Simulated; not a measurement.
# As2Cu2Na2, a composed functional: a self-consistent calculation at fixed positions

Program: an electronic-structure code (development build), plane waves with its own PAW datasets. The cell is a known structure type with other elements put in, then strained and with its atoms displaced. It was generated, and needn't be a real material.

## Input

Lengths are in Å, energies in eV and positions fractional. Keys for the starting density, mixing and convergence are left out.

```yaml
crystal:
  lattice:
    - [4.122298, -0.051169, 0.020126]
    - [-0.051169, 4.246228, 0.019656]
    - [0.033864, 0.033073, 7.24182]
  atoms:
    - { symbol: As, position: [0.065136, 0.493343, 0.260137], spin: 0.0 }
    - { symbol: As, position: [0.53784, 0.002787, 0.770308], spin: 0.0 }
    - { symbol: Cu, position: [0.937872, 0.009706, 0.992586], spin: 1.0 }
    - { symbol: Cu, position: [0.476984, 0.521738, 0.986554], spin: -1.0 }
    - { symbol: Na, position: [0.01058, 0.463167, 0.623653], spin: 0.0 }
    - { symbol: Na, position: [0.556919, 0.966919, 0.327699], spin: 0.0 }
kpoints:
  mp_grid: { grid: [3, 3, 2], shift: [0, 0, 0] }
magnetization:
  spin_polarized: true
scf:
  occupations: { method: fermi_dirac, width: 0.0144 }
hamiltonian:
  pseudopotentials: { kind: paw }
  xc:
    exchange: pbe
    correlation: pbe
    exx: { coeff: 0.289, omega: 0.301 }
basis:
  ecutwfc: 420
```

## Result

The hybrid ran on the mesh above. Its free energy and density were then corrected to a 5×4×3 mesh, by adding the change that a PBE run showed between the two meshes.

- Free energy: -25936.5082 eV per cell, -4322.7514 eV per atom (its zero depends on the PAW datasets)
- Valence electrons: 86
- k-points at the start of the run: 10
- Spin: collinear
- Total spin moment of the cell: about 0.0 μB

Electrons near each atom are the smooth valence density's integral over a sphere (radii in Å: As 1.40, Cu 1.40, Na 1.40). The spheres may overlap, only waves up to 11 Å⁻¹ are summed, and the values aren't ionic charges. The spin moments are the program's own, from other spheres that don't overlap.

| Atom | Electrons | Spin moment, μB |
|---|---|---|
| As 1 | 13.87 | -0.06 |
| As 2 | 13.96 | 0.00 |
| Cu 3 | 18.36 | -0.01 |
| Cu 4 | 18.31 | 0.00 |
| Na 5 | 8.31 | 0.00 |
| Na 6 | 8.31 | 0.00 |

Long-wave Fourier components of the smooth valence density, as its integral over the cell times exp(-iG·r), in electrons:

| h k l | d, Å | Re | Im |
|---|---|---|---|
| 0 0 1 | 7.241 | 27.0 | 0.73 |
| 0 1 0 | 4.245 | 0.15 | 0.35 |
| 1 0 0 | 4.121 | -1.24 | 4.04 |
| 0 1 1 | 3.677 | 6.05 | 12.5 |
| 0 1 -1 | 3.647 | 1.93 | -9.12 |
| 0 0 2 | 3.621 | 5.25 | 7.18 |
| 1 0 1 | 3.597 | -9.57 | -7.26 |
| 1 0 -1 | 3.567 | -0.35 | 14.2 |
| 1 -1 0 | 2.994 | -3.65 | 22.5 |
| 1 1 0 | 2.921 | -3.64 | 10.7 |
| 0 1 2 | 2.768 | -5.94 | 12.4 |
| 1 -1 1 | 2.767 | 35.6 | 8.66 |
| 1 -1 -1 | 2.766 | 29.2 | 5.54 |
| 0 1 -2 | 2.742 | -0.45 | -10.7 |

This state isn't known to be the ground state.
